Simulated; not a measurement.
# RhF5Cu, PBE +U: a self-consistent calculation at fixed positions

Program: an electronic-structure code (development build), plane waves with its own PAW datasets. The cell is a known structure type with other elements put in, then strained and with its atoms displaced. It was generated, and needn't be a real material.

## Input

Lengths are in Å, energies in eV and positions fractional. Keys for the starting density, mixing and convergence are left out.

```yaml
crystal:
  lattice:
    - [5.561941, 0.065203, -0.089421]
    - [0.090942, 4.653639, -0.017547]
    - [-0.637367, -1.062776, 3.451319]
  atoms:
    - { symbol: Rh, position: [0.000479, 0.01746, 0.00628] }
    - { symbol: F, position: [0.127906, 0.266571, 0.793203] }
    - { symbol: F, position: [0.883489, 0.726866, 0.196214] }
    - { symbol: F, position: [0.497585, 0.489936, 0.478567] }
    - { symbol: F, position: [0.682533, 0.143302, 0.864699] }
    - { symbol: F, position: [0.309973, 0.838447, 0.086414] }
    - { symbol: Cu, position: [0.491747, 0.490417, 0.998973] }
kpoints:
  mp_grid: { grid: [4, 4, 5], shift: [0.0, 0.5, 0.5] }
magnetization:
  spin_polarized: true
scf:
  occupations: { method: fermi_dirac }
hamiltonian:
  pseudopotentials: { kind: paw }
  xc: pbe
  hubbard:
    projectors: all-electron-ortho-atomic
    sites:
      - { species: Cu, l: d, u: 6.13, j: 0.52 }
      - { species: Rh, l: d, u: 2.33, j: 0.58 }
    double_counting: amf
basis:
  ecutwfc: 420
```

## Result

- Free energy: -17066.6988 eV per cell, -2438.0998 eV per atom (its zero depends on the PAW datasets)
- Energy extrapolated to zero smearing: -17066.6955 eV per cell
- Valence electrons: 71
- k-points at the start of the run: 40
- Spin: collinear
- Total spin moment of the cell: about 1.0 μB

Electrons near each atom are the smooth valence density's integral over a sphere (radii in Å: Rh 1.40, F 0.96, Cu 1.40). The spheres may overlap, only waves up to 11 Å⁻¹ are summed, and the values aren't ionic charges. The spin moments are the program's own, from other spheres that don't overlap.

| Atom | Electrons | Spin moment, μB |
|---|---|---|
| Rh 1 | 16.83 | 1.04 |
| F 2 | 6.77 | 0.11 |
| F 3 | 6.72 | 0.10 |
| F 4 | 6.81 | -0.04 |
| F 5 | 6.77 | 0.04 |
| F 6 | 6.78 | 0.03 |
| Cu 7 | 19.36 | -0.81 |

Long-wave Fourier components of the smooth valence density, as its integral over the cell times exp(-iG·r), in electrons:

| h k l | d, Å | Re | Im |
|---|---|---|---|
| 1 0 0 | 5.457 | -5.07 | -1.47 |
| 0 1 0 | 4.443 | -3.80 | -2.40 |
| 1 -1 0 | 3.493 | 28.2 | 0.81 |
| 0 0 1 | 3.437 | 33.0 | 0.30 |
| 1 1 0 | 3.400 | 29.2 | 1.48 |
| 0 1 -1 | 3.219 | -10.1 | -1.74 |
| 1 0 -1 | 3.198 | 0.18 | -1.03 |
| 1 1 -1 | 2.990 | 20.4 | 0.74 |
| 2 0 0 | 2.729 | 21.7 | 1.16 |
| 1 0 1 | 2.685 | 1.04 | -2.05 |
| 1 -1 1 | 2.597 | 3.03 | -0.77 |
| 0 1 1 | 2.397 | 17.5 | 1.19 |
| 2 0 -1 | 2.370 | -1.59 | 3.94 |
| 2 -1 0 | 2.354 | 1.87 | -0.38 |

This state isn't known to be the ground state.
